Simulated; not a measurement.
# Dy2P2O8, PBE: a self-consistent calculation at fixed positions

Program: an electronic-structure code (development build), plane waves with its own PAW datasets. The cell is strained, with displaced atoms. It was generated, and needn't be a real material.

## Input

Lengths are in Å, energies in eV and positions fractional. Keys for the starting density, mixing and convergence are left out.

```yaml
crystal:
  lattice:
    - [-3.448853, 3.545401, 2.931281]
    - [3.630241, -3.439663, 3.01779]
    - [3.368258, 3.359067, -2.810364]
  atoms:
    - { symbol: Dy, position: [0.871429, 0.126607, 0.751863] }
    - { symbol: Dy, position: [0.127267, 0.876563, 0.242685] }
    - { symbol: P, position: [0.634865, 0.38181, 0.249975] }
    - { symbol: P, position: [0.372666, 0.625043, 0.74627] }
    - { symbol: O, position: [0.292162, 0.212833, 0.072075] }
    - { symbol: O, position: [0.215415, 0.641486, 0.922149] }
    - { symbol: O, position: [0.644468, 0.218311, 0.424588] }
    - { symbol: O, position: [0.214047, 0.281324, 0.572308] }
    - { symbol: O, position: [0.70583, 0.779113, 0.918489] }
    - { symbol: O, position: [0.781156, 0.710317, 0.42504] }
    - { symbol: O, position: [0.360475, 0.785641, 0.574185] }
    - { symbol: O, position: [0.781731, 0.360013, 0.076665] }
kpoints:
  mp_grid: { grid: [4, 4, 4], shift: [0.0, 0.5, 0.0] }
magnetization:
  spin_polarized: false
scf:
  occupations: { method: fermi_dirac }
  lower_state_search: "off"
hamiltonian:
  pseudopotentials: { kind: paw }
  xc: pbe
basis:
  ecutwfc: 420
```

## Result

- Free energy: -27267.3038 eV per cell, -2272.2753 eV per atom (its zero depends on the PAW datasets)
- Energy extrapolated to zero smearing: -27266.4894 eV per cell
- Valence electrons: 98
- k-points at the start of the run: 32
- Spin: not polarised

Electrons near each atom are the smooth valence density's integral over a sphere (radii in Å: Dy 1.40, P 1.39, O 0.95). The spheres may overlap, only waves up to 11 Å⁻¹ are summed, and the values aren't ionic charges.

| Atom | Electrons |
|---|---|
| Dy 1 | 17.90 |
| Dy 2 | 17.91 |
| P 3 | 9.96 |
| P 4 | 9.68 |
| O 5 | 5.87 |
| O 6 | 5.97 |
| O 7 | 5.95 |
| O 8 | 5.82 |
| O 9 | 5.90 |
| O 10 | 5.87 |
| O 11 | 5.97 |
| O 12 | 6.03 |

Long-wave Fourier components of the smooth valence density, as its integral over the cell times exp(-iG·r), in electrons:

| h k l | d, Å | Re | Im |
|---|---|---|---|
| 1 -1 0 | 4.971 | -0.54 | -0.42 |
| 0 0 1 | 4.850 | 0.67 | 0.21 |
| 0 1 0 | 4.667 | 13.5 | -0.15 |
| 1 0 0 | 4.584 | 12.8 | 0.32 |
| 0 1 -1 | 4.422 | -12.6 | 0.35 |
| 1 0 -1 | 4.395 | 13.8 | -0.33 |
| 1 -1 -1 | 3.494 | 39.6 | -0.62 |
| 1 -1 1 | 3.450 | -39.6 | -0.97 |
| 1 1 -1 | 2.969 | 1.21 | 0.48 |
| 1 -2 0 | 2.827 | -5.10 | -0.26 |
| 0 1 1 | 2.820 | 5.40 | 0.27 |
| 1 0 1 | 2.790 | -5.21 | -0.57 |
| 2 -1 0 | 2.772 | -6.14 | -0.37 |
| 1 -2 1 | 2.758 | -6.00 | -0.76 |

This state isn't known to be the ground state.
